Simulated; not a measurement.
# Te2PdRb, a composed functional: a self-consistent calculation at fixed positions

Program: an electronic-structure code (development build), plane waves with its own PAW datasets. The cell is a known structure type with other elements put in, at an estimated volume. It was generated, and needn't be a real material.

## Input

Lengths are in Å, energies in eV and positions fractional. Keys for the starting density, mixing and convergence are left out.

```yaml
crystal:
  lattice:
    - [2.104343, 3.644828, 0.0]
    - [-2.104343, 3.644828, 0.0]
    - [-2.104343, 1.214939, 7.925025]
  atoms:
    - { symbol: Te, position: [0.23239, 0.53522, 0.69717] }
    - { symbol: Te, position: [0.76761, 0.46478, 0.30283] }
    - { symbol: Pd, position: [0.5, 0.0, 0.5] }
    - { symbol: Rb, position: [0.0, 0.0, 0.0] }
kpoints:
  mp_grid: { grid: [5, 5, 3], shift: [0.0, 0.5, 0.0] }
magnetization:
  spin_polarized: false
scf:
  occupations: { method: fermi_dirac }
  lower_state_search: "off"
hamiltonian:
  pseudopotentials: { kind: paw }
  xc: { exchange: { pbe: 0.68, b88: 0.32 }, correlation: lda }
basis:
  ecutwfc: 420
```

## Result

- Free energy: -24437.8475 eV per cell, -6109.4619 eV per atom (its zero depends on the PAW datasets)
- Energy extrapolated to zero smearing: -24437.7811 eV per cell
- Valence electrons: 59
- k-points at the start of the run: 24
- Spin: not polarised

Electrons near each atom are the smooth valence density's integral over a sphere (radii in Å: Te 1.40, Pd 1.40, Rb 1.40). The spheres may overlap, only waves up to 11 Å⁻¹ are summed, and the values aren't ionic charges.

| Atom | Electrons |
|---|---|
| Te 1 | 14.12 |
| Te 2 | 14.12 |
| Pd 3 | 17.10 |
| Rb 4 | 7.53 |

Long-wave Fourier components of the smooth valence density, as its integral over the cell times exp(-iG·r), in electrons:

| h k l | d, Å | Re | Im |
|---|---|---|---|
| 0 0 1 | 7.925 | -18.6 | 0.00 |
| 0 0 2 | 3.962 | 1.15 | 0.00 |
| 1 1 0 | 3.603 | -5.70 | 0.00 |
| 0 1 1 | 3.603 | -5.70 | 0.00 |
| 1 0 0 | 3.603 | -5.70 | 0.00 |
| 1 1 1 | 3.485 | -2.84 | 0.00 |
| 0 1 0 | 3.485 | -2.87 | 0.00 |
| 1 0 -1 | 3.485 | -2.84 | 0.00 |
| 0 1 2 | 3.107 | 33.9 | 0.00 |
| 1 1 -1 | 3.107 | 33.9 | 0.00 |
| 1 0 1 | 3.107 | 33.9 | 0.00 |
| 1 1 2 | 2.893 | 2.18 | 0.00 |
| 0 1 -1 | 2.893 | 2.18 | 0.00 |
| 1 0 -2 | 2.893 | 2.18 | 0.00 |

This state isn't known to be the ground state.
